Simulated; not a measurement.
# Cr2Na2O8, a composed functional: a self-consistent calculation at fixed positions

Program: an electronic-structure code (development build), plane waves with its own PAW datasets. The cell is a known structure type with other elements put in, then strained and with its atoms displaced. It was generated, and needn't be a real material.

## Input

Lengths are in Å, energies in eV and positions fractional. Keys for the starting density, mixing and convergence are left out.

```yaml
crystal:
  lattice:
    - [-0.001107, 5.814656, 0.019222]
    - [5.495873, -2.908377, 0.019525]
    - [1.933805, -0.015505, -4.52674]
  atoms:
    - { symbol: Cr, position: [0.189607, 0.008135, 0.759407] }
    - { symbol: Cr, position: [0.806641, 0.998441, 0.257297] }
    - { symbol: Na, position: [0.507871, 0.50297, 0.988333] }
    - { symbol: Na, position: [0.991676, 0.49715, 0.49442] }
    - { symbol: O, position: [0.18869, 0.189765, 0.978029] }
    - { symbol: O, position: [0.994125, 0.810147, 0.530004] }
    - { symbol: O, position: [0.803064, 0.799658, 0.026099] }
    - { symbol: O, position: [0.999858, 0.1944, 0.469545] }
    - { symbol: O, position: [0.481595, 0.23063, 0.51307] }
    - { symbol: O, position: [0.252352, 0.772228, 0.975392] }
    - { symbol: O, position: [0.520624, 0.77066, 0.469947] }
    - { symbol: O, position: [0.750573, 0.234506, 0.023974] }
kpoints:
  mp_grid: { grid: [4, 4, 4], shift: [0.5, 0.5, 0.0] }
magnetization:
  spin_polarized: false
scf:
  occupations: { method: fermi_dirac, width: 0.0543 }
  lower_state_search: "off"
hamiltonian:
  pseudopotentials: { kind: paw }
  xc: { exchange: { rpbe: 0.61, pbe: 0.39 }, correlation: pbe }
basis:
  ecutwfc: 420
```

## Result

- Free energy: -14280.3599 eV per cell, -1190.0300 eV per atom (its zero depends on the PAW datasets)
- Energy extrapolated to zero smearing: -14280.2876 eV per cell
- Valence electrons: 94
- k-points at the start of the run: 32
- Spin: not polarised

Electrons near each atom are the smooth valence density's integral over a sphere (radii in Å: Cr 1.40, Na 1.40, O 0.95). The spheres may overlap, only waves up to 11 Å⁻¹ are summed, and the values aren't ionic charges.

| Atom | Electrons |
|---|---|
| Cr 1 | 15.33 |
| Cr 2 | 15.52 |
| Na 3 | 8.82 |
| Na 4 | 8.72 |
| O 5 | 5.59 |
| O 6 | 5.54 |
| O 7 | 5.54 |
| O 8 | 5.57 |
| O 9 | 5.53 |
| O 10 | 5.55 |
| O 11 | 5.61 |
| O 12 | 5.55 |

Long-wave Fourier components of the smooth valence density, as its integral over the cell times exp(-iG·r), in electrons:

| h k l | d, Å | Re | Im |
|---|---|---|---|
| 0 1 0 | 5.065 | 17.9 | -0.45 |
| 1 0 0 | 5.048 | 12.2 | 1.28 |
| 1 -1 0 | 5.038 | 13.1 | -0.31 |
| 0 0 1 | 4.537 | 0.22 | -0.41 |
| 0 1 1 | 4.311 | 0.03 | 0.12 |
| 1 -1 -1 | 3.764 | -11.2 | -2.51 |
| 1 0 1 | 3.741 | 11.3 | -1.27 |
| 1 0 -1 | 3.098 | -30.5 | -1.00 |
| 1 -1 1 | 3.081 | 30.4 | 0.10 |
| 1 -2 -1 | 2.950 | -29.6 | -0.51 |
| 1 1 1 | 2.943 | 29.7 | -0.82 |
| 1 1 0 | 2.923 | 8.55 | -1.58 |
| 1 -2 0 | 2.917 | 10.3 | 0.11 |
| 2 -1 0 | 2.907 | -21.6 | -0.36 |

This state isn't known to be the ground state.
